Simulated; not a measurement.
# Cu4Mg8, PBE: a self-consistent calculation at fixed positions

Program: an electronic-structure code (development build), plane waves with its own PAW datasets. The cell is strained, with displaced atoms. It was generated, and needn't be a real material.

## Input

Lengths are in Å, energies in eV and positions fractional. Keys for the starting density, mixing and convergence are left out.

```yaml
crystal:
  lattice:
    - [-4.599078, 2.675681, -0.030949]
    - [0.006645, 2.580197, 9.127111]
    - [4.542381, 2.578361, 0.003834]
  atoms:
    - { symbol: Cu, position: [0.880827, 0.254389, 0.882859] }
    - { symbol: Cu, position: [0.128211, 0.740707, 0.130227] }
    - { symbol: Cu, position: [0.873465, 0.249681, 0.373428] }
    - { symbol: Cu, position: [0.619335, 0.75839, 0.121341] }
    - { symbol: Mg, position: [0.586747, 0.82591, 0.578289] }
    - { symbol: Mg, position: [0.402909, 0.178555, 0.410313] }
    - { symbol: Mg, position: [0.157521, 0.68208, 0.660917] }
    - { symbol: Mg, position: [0.344641, 0.324689, 0.836635] }
    - { symbol: Mg, position: [0.84302, 0.000303, 0.160734] }
    - { symbol: Mg, position: [0.155961, 0.004721, 0.840526] }
    - { symbol: Mg, position: [0.917494, 0.50096, 0.092268] }
    - { symbol: Mg, position: [0.596803, 0.49947, 0.405845] }
kpoints:
  mp_grid: { grid: [4, 2, 4], shift: [0.5, 0.0, 0.5] }
magnetization:
  spin_polarized: false
scf:
  occupations: { method: fermi_dirac }
  lower_state_search: "off"
hamiltonian:
  pseudopotentials: { kind: paw }
  xc: pbe
basis:
  ecutwfc: 420
```

## Result

- Free energy: -41892.2676 eV per cell, -3491.0223 eV per atom (its zero depends on the PAW datasets)
- Energy extrapolated to zero smearing: -41892.1890 eV per cell
- Valence electrons: 156
- k-points at the start of the run: 16
- Spin: not polarised

Electrons near each atom are the smooth valence density's integral over a sphere (radii in Å: Cu 1.40, Mg 1.40). The spheres may overlap, only waves up to 11 Å⁻¹ are summed, and the values aren't ionic charges.

| Atom | Electrons |
|---|---|
| Cu 1 | 18.56 |
| Cu 2 | 18.54 |
| Cu 3 | 18.56 |
| Cu 4 | 18.54 |
| Mg 5 | 8.96 |
| Mg 6 | 8.95 |
| Mg 7 | 8.98 |
| Mg 8 | 8.95 |
| Mg 9 | 8.94 |
| Mg 10 | 8.93 |
| Mg 11 | 8.95 |
| Mg 12 | 8.95 |

Long-wave Fourier components of the smooth valence density, as its integral over the cell times exp(-iG·r), in electrons:

| h k l | d, Å | Re | Im |
|---|---|---|---|
| 0 1 0 | 9.140 | -0.32 | -0.27 |
| 0 2 0 | 4.570 | -54.2 | 0.82 |
| 1 0 -1 | 4.570 | 0.04 | 0.01 |
| 1 0 0 | 4.472 | 18.9 | 17.3 |
| 1 1 0 | 4.445 | 17.0 | -18.5 |
| 0 0 1 | 4.386 | 18.7 | -20.0 |
| 0 1 1 | 4.376 | 17.5 | 17.3 |
| 1 -1 -1 | 4.100 | -2.47 | 0.26 |
| 1 1 -1 | 4.075 | -0.11 | -0.03 |
| 1 -1 0 | 3.692 | -14.0 | 14.0 |
| 1 2 0 | 3.648 | -15.3 | -14.1 |
| 0 1 -1 | 3.635 | -13.1 | 11.5 |
| 0 2 1 | 3.618 | -13.1 | 12.7 |
| 1 -2 -1 | 3.244 | 0.48 | 1.81 |

This state isn't known to be the ground state.
